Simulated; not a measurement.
# K2ScF6Na, r2SCAN: a self-consistent calculation at fixed positions

Program: an electronic-structure code (development build), plane waves with its own PAW datasets. The cell is a slab in vacuum. It was generated, and needn't be a real material.

## Input

Lengths are in Å, energies in eV and positions fractional. Keys for the starting density, mixing and convergence are left out.

```yaml
crystal:
  lattice:
    - [6.150458, 0.0, 0.0]
    - [-0.150514, 6.039583, 0.0]
    - [0.0, 0.0, 19.48745691]
  atoms:
    - { symbol: K, position: [0.894508, 0.350233, 0.54757196] }
    - { symbol: K, position: [0.3657, 0.903162, 0.54724643] }
    - { symbol: Sc, position: [0.871016, 0.8448, 0.44003929] }
    - { symbol: F, position: [0.139062, 0.121913, 0.436178] }
    - { symbol: F, position: [0.616722, 0.110975, 0.4407666] }
    - { symbol: F, position: [0.657205, 0.638934, 0.44334433] }
    - { symbol: F, position: [0.12151, 0.658448, 0.44052328] }
    - { symbol: F, position: [0.886954, 0.893494, 0.5486911] }
    - { symbol: F, position: [0.389031, 0.352891, 0.563822] }
    - { symbol: Na, position: [0.394729, 0.390458, 0.44659168] }
kpoints:
  mp_grid: { grid: [3, 3, 1], shift: [0.5, 0.5, 0.0] }
magnetization:
  spin_polarized: false
scf:
  occupations: { method: fermi_dirac, width: 0.0151 }
  lower_state_search: "off"
hamiltonian:
  pseudopotentials: { kind: paw }
  xc: r2scan
efield:
  axis: 3
  dipole_correction: true
basis:
  ecutwfc: 500
```

## Result

- Free energy: -11587.2229 eV per cell, -1158.7223 eV per atom (its zero depends on the PAW datasets)
- Energy extrapolated to zero smearing: -11587.2229 eV per cell
- Valence electrons: 80
- k-points at the start of the run: 5
- Spin: not polarised

Electrons near each atom are the smooth valence density's integral over a sphere (radii in Å: K 1.40, Sc 1.40, F 0.96, Na 1.40). The spheres may overlap, only waves up to 11 Å⁻¹ are summed, and the values aren't ionic charges.

| Atom | Electrons |
|---|---|
| K 1 | 7.79 |
| K 2 | 7.79 |
| Sc 3 | 10.08 |
| F 4 | 6.70 |
| F 5 | 6.70 |
| F 6 | 6.80 |
| F 7 | 6.74 |
| F 8 | 6.70 |
| F 9 | 6.68 |
| Na 10 | 8.43 |

Long-wave Fourier components of the smooth valence density, as its integral over the cell times exp(-iG·r), in electrons:

| h k l | d, Å | Re | Im |
|---|---|---|---|
| 0 0 1 | 19.488 | -74.4 | -7.14 |
| 0 0 2 | 9.744 | 58.8 | 12.9 |
| 0 0 3 | 6.496 | -36.3 | -16.1 |
| 1 0 0 | 6.149 | 1.01 | 0.69 |
| 0 1 0 | 6.040 | 3.84 | 0.78 |
| 1 0 1 | 5.864 | 0.26 | -1.54 |
| 1 0 -1 | 5.864 | -2.15 | -0.02 |
| 0 1 1 | 5.769 | -0.83 | -1.15 |
| 0 1 -1 | 5.769 | -6.32 | -0.53 |
| 1 0 2 | 5.200 | -1.31 | 2.11 |
| 1 0 -2 | 5.200 | 2.88 | -0.08 |
| 0 1 2 | 5.133 | -2.03 | 1.28 |
| 0 1 -2 | 5.133 | 7.72 | 0.73 |
| 0 0 4 | 4.872 | 11.2 | 16.4 |

This state isn't known to be the ground state.
